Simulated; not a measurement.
# Cl4Be2, a composed functional: a self-consistent calculation at fixed positions

Program: an electronic-structure code (development build), plane waves with its own PAW datasets. The cell is a known structure type with other elements put in, at an estimated volume. It was generated, and needn't be a real material.

## Input

Lengths are in Å, energies in eV and positions fractional. Keys for the starting density, mixing and convergence are left out.

```yaml
crystal:
  lattice:
    - [0.0, 0.0, 5.276068]
    - [5.300816, 0.0, 0.0]
    - [2.650408, 4.951965, -2.638034]
  atoms:
    - { symbol: Cl, position: [0.11501, 0.09919, 0.23002] }
    - { symbol: Cl, position: [0.88499, 0.90081, 0.76998] }
    - { symbol: Cl, position: [0.38499, 0.32921, 0.76998] }
    - { symbol: Cl, position: [0.61501, 0.67079, 0.23002] }
    - { symbol: Be, position: [0.25, 0.0, 0.0] }
    - { symbol: Be, position: [0.75, 0.0, 0.0] }
kpoints:
  mp_grid: { grid: [4, 4, 4], shift: [0.0, 0.0, 0.0] }
magnetization:
  spin_polarized: false
scf:
  occupations: { method: fermi_dirac, width: 0.0143 }
  lower_state_search: "off"
hamiltonian:
  pseudopotentials: { kind: paw }
  xc: { exchange: r2scan, correlation: pbe }
total_charge: -2
basis:
  ecutwfc: 500
```

## Result

- Free energy: -4516.2245 eV per cell, -752.7041 eV per atom (its zero depends on the PAW datasets)
- Energy extrapolated to zero smearing: -4516.2229 eV per cell
- Valence electrons: 34
- k-points at the start of the run: 18
- Spin: not polarised

Electrons near each atom are the smooth valence density's integral over a sphere (radii in Å: Cl 1.28, Be 1.31). The spheres may overlap, only waves up to 11 Å⁻¹ are summed, and the values aren't ionic charges.

| Atom | Electrons |
|---|---|
| Cl 1 | 6.41 |
| Cl 2 | 6.41 |
| Cl 3 | 6.41 |
| Cl 4 | 6.41 |
| Be 5 | 2.48 |
| Be 6 | 2.48 |

Long-wave Fourier components of the smooth valence density, as its integral over the cell times exp(-iG·r), in electrons:

| h k l | d, Å | Re | Im |
|---|---|---|---|
| 0 0 1 | 4.952 | 5.09 | 0.00 |
| 0 1 0 | 4.673 | 5.72 | 0.00 |
| 0 1 1 | 4.673 | 5.72 | 0.00 |
| 1 -1 0 | 2.984 | 13.3 | 0.00 |
| 1 1 1 | 2.984 | -13.3 | 0.00 |
| 1 1 -1 | 2.984 | 13.3 | 0.00 |
| 1 -1 -2 | 2.984 | -13.3 | 0.00 |
| 0 1 -1 | 2.802 | -0.85 | 0.00 |
| 0 1 2 | 2.802 | -0.85 | 0.00 |
| 0 2 1 | 2.650 | -9.69 | 0.00 |
| 2 0 -1 | 2.638 | 11.0 | 0.00 |
| 0 0 2 | 2.476 | -9.28 | 0.00 |
| 0 2 0 | 2.337 | -0.71 | 0.00 |
| 0 2 2 | 2.337 | -0.71 | 0.00 |

This state isn't known to be the ground state.
